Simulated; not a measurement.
# Mo2O6Ba2, LDA +U: a self-consistent calculation at fixed positions

Program: an electronic-structure code (development build), plane waves with its own PAW datasets. The cell is a known structure type with other elements put in, at an estimated volume. It was generated, and needn't be a real material.

## Input

Lengths are in Å, energies in eV and positions fractional. Keys for the starting density, mixing and convergence are left out.

```yaml
crystal:
  lattice:
    - [0.0, 4.09723008, 4.09723008]
    - [4.09723008, 0.0, 4.09723008]
    - [4.09723008, 4.09723008, 0.0]
  atoms:
    - { symbol: Mo, position: [0.0, 0.0, 0.0], spin: -0.74 }
    - { symbol: Mo, position: [0.5, 0.5, 0.5], spin: 0.74 }
    - { symbol: O, position: [0.75, 0.25, 0.25] }
    - { symbol: O, position: [0.25, 0.75, 0.75] }
    - { symbol: O, position: [0.25, 0.75, 0.25] }
    - { symbol: O, position: [0.75, 0.25, 0.75] }
    - { symbol: O, position: [0.25, 0.25, 0.75] }
    - { symbol: O, position: [0.75, 0.75, 0.25] }
    - { symbol: Ba, position: [0.25, 0.25, 0.25] }
    - { symbol: Ba, position: [0.75, 0.75, 0.75] }
kpoints:
  mp_grid: { grid: [4, 4, 4], shift: [0.0, 0.0, 0.0] }
magnetization:
  spin_polarized: true
scf:
  occupations: { method: fermi_dirac, width: 0.0126 }
  lower_state_search: "off"
hamiltonian:
  pseudopotentials: { kind: paw }
  xc: lda
  hubbard:
    projectors: all-electron-ortho-atomic
    sites: [{ species: Mo, l: d, u_eff: 1.31 }]
basis:
  ecutwfc: 420
```

## Result

- Free energy: -24583.4765 eV per cell, -2458.3477 eV per atom (its zero depends on the PAW datasets)
- Valence electrons: 84
- Spin: collinear
- Total spin moment of the cell: about 0.0 μB

Electrons near each atom are the smooth valence density's integral over a sphere (radii in Å: Mo 1.40, O 0.95, Ba 1.40). The spheres may overlap, only waves up to 11 Å⁻¹ are summed, and the values aren't ionic charges. The spin moments are the program's own, from other spheres that don't overlap.

| Atom | Electrons | Spin moment, μB |
|---|---|---|
| Mo 1 | 13.02 | -0.49 |
| Mo 2 | 13.02 | 0.49 |
| O 3 | 5.67 | 0.00 |
| O 4 | 5.67 | 0.00 |
| O 5 | 5.67 | 0.00 |
| O 6 | 5.67 | 0.00 |
| O 7 | 5.67 | 0.00 |
| O 8 | 5.67 | 0.00 |
| Ba 9 | 7.39 | 0.00 |
| Ba 10 | 7.39 | 0.00 |

Long-wave Fourier components of the smooth valence density, as its integral over the cell times exp(-iG·r), in electrons:

| h k l | d, Å | Re | Im |
|---|---|---|---|
| 0 1 1 | 4.097 | 19.1 | 0.00 |
| 1 0 1 | 4.097 | 19.1 | 0.00 |
| 1 1 0 | 4.097 | 19.1 | 0.00 |
| 0 1 -1 | 2.897 | 12.3 | 0.00 |
| 1 0 -1 | 2.897 | 12.3 | 0.00 |
| 1 1 2 | 2.897 | 12.3 | 0.00 |
| 1 -1 0 | 2.897 | 12.3 | 0.00 |
| 1 2 1 | 2.897 | 12.3 | 0.00 |
| 2 1 1 | 2.897 | 12.3 | 0.00 |
| 0 0 2 | 2.365 | -14.5 | 0.00 |
| 0 2 0 | 2.365 | -14.5 | 0.00 |
| 2 0 0 | 2.365 | -14.5 | 0.00 |
| 2 2 2 | 2.365 | -14.5 | 0.00 |
| 0 2 2 | 2.049 | 29.7 | 0.00 |

This state isn't known to be the ground state.
